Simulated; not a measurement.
# Nb2P6, r2SCAN +U: a self-consistent calculation at fixed positions

Program: an electronic-structure code (development build), plane waves with its own PAW datasets. The cell is a known structure type with other elements put in, then strained and with its atoms displaced. It was generated, and needn't be a real material.

## Input

Lengths are in Å, energies in eV and positions fractional. Keys for the starting density, mixing and convergence are left out.

```yaml
crystal:
  lattice:
    - [5.810738, 0.121132, 0.043073]
    - [-2.800466, 4.975967, -0.041738]
    - [-2.833068, 1.598056, 5.198688]
  atoms:
    - { symbol: Nb, position: [0.98113, 0.995737, 0.980371] }
    - { symbol: Nb, position: [0.500015, 0.508493, 0.491171] }
    - { symbol: P, position: [0.645348, 0.750863, 0.754327] }
    - { symbol: P, position: [0.25557, 0.155025, 0.753281] }
    - { symbol: P, position: [0.852887, 0.361678, 0.752571] }
    - { symbol: P, position: [0.334767, 0.260972, 0.236398] }
    - { symbol: P, position: [0.766698, 0.843613, 0.261351] }
    - { symbol: P, position: [0.174501, 0.648952, 0.261232] }
kpoints:
  mp_grid: { grid: [4, 4, 4], shift: [0.5, 0.5, 0.5] }
magnetization:
  spin_polarized: false
scf:
  occupations: { method: fermi_dirac }
  lower_state_search: "off"
hamiltonian:
  pseudopotentials: { kind: paw }
  xc: r2scan
  hubbard:
    projectors: all-electron-ortho-atomic
    sites: [{ species: Nb, l: d, u: 2.1, j: 0.75 }]
basis:
  ecutwfc: 500
```

## Result

- Free energy: -13669.2655 eV per cell, -1708.6582 eV per atom (its zero depends on the PAW datasets)
- Energy extrapolated to zero smearing: -13669.1888 eV per cell
- Valence electrons: 56
- k-points at the start of the run: 32
- Spin: not polarised

Electrons near each atom are the smooth valence density's integral over a sphere (radii in Å: Nb 1.40, P 1.39). The spheres may overlap, only waves up to 11 Å⁻¹ are summed, and the values aren't ionic charges.

| Atom | Electrons |
|---|---|
| Nb 1 | 12.77 |
| Nb 2 | 12.97 |
| P 3 | 4.98 |
| P 4 | 4.74 |
| P 5 | 4.79 |
| P 6 | 4.74 |
| P 7 | 4.82 |
| P 8 | 4.94 |

Eigenvalues of the Hubbard occupation matrices (for one spin):

- Nb 1 4d: 0.46 0.46 0.47 0.53 0.55
- Nb 2 4d: 0.47 0.47 0.48 0.54 0.56

Long-wave Fourier components of the smooth valence density, as its integral over the cell times exp(-iG·r), in electrons:

| h k l | d, Å | Re | Im |
|---|---|---|---|
| 0 0 1 | 5.226 | -0.05 | 0.74 |
| 1 0 0 | 4.883 | -0.06 | 0.67 |
| 0 1 0 | 4.804 | -0.60 | 0.98 |
| 1 -1 -1 | 4.690 | -0.35 | 0.06 |
| 1 0 -1 | 4.271 | 22.4 | -0.49 |
| 0 1 1 | 4.219 | 22.1 | 0.97 |
| 1 -1 0 | 4.212 | 22.6 | 1.83 |
| 1 0 1 | 3.126 | 11.5 | 1.94 |
| 0 1 -1 | 3.105 | 12.0 | -1.96 |
| 1 -1 -2 | 3.046 | 11.8 | -1.57 |
| 1 1 0 | 2.959 | 9.28 | 0.60 |
| 2 -1 -1 | 2.903 | 8.89 | 1.31 |
| 1 -2 -1 | 2.854 | 9.44 | -0.36 |
| 1 -1 1 | 2.668 | 0.31 | 0.28 |

This state isn't known to be the ground state.
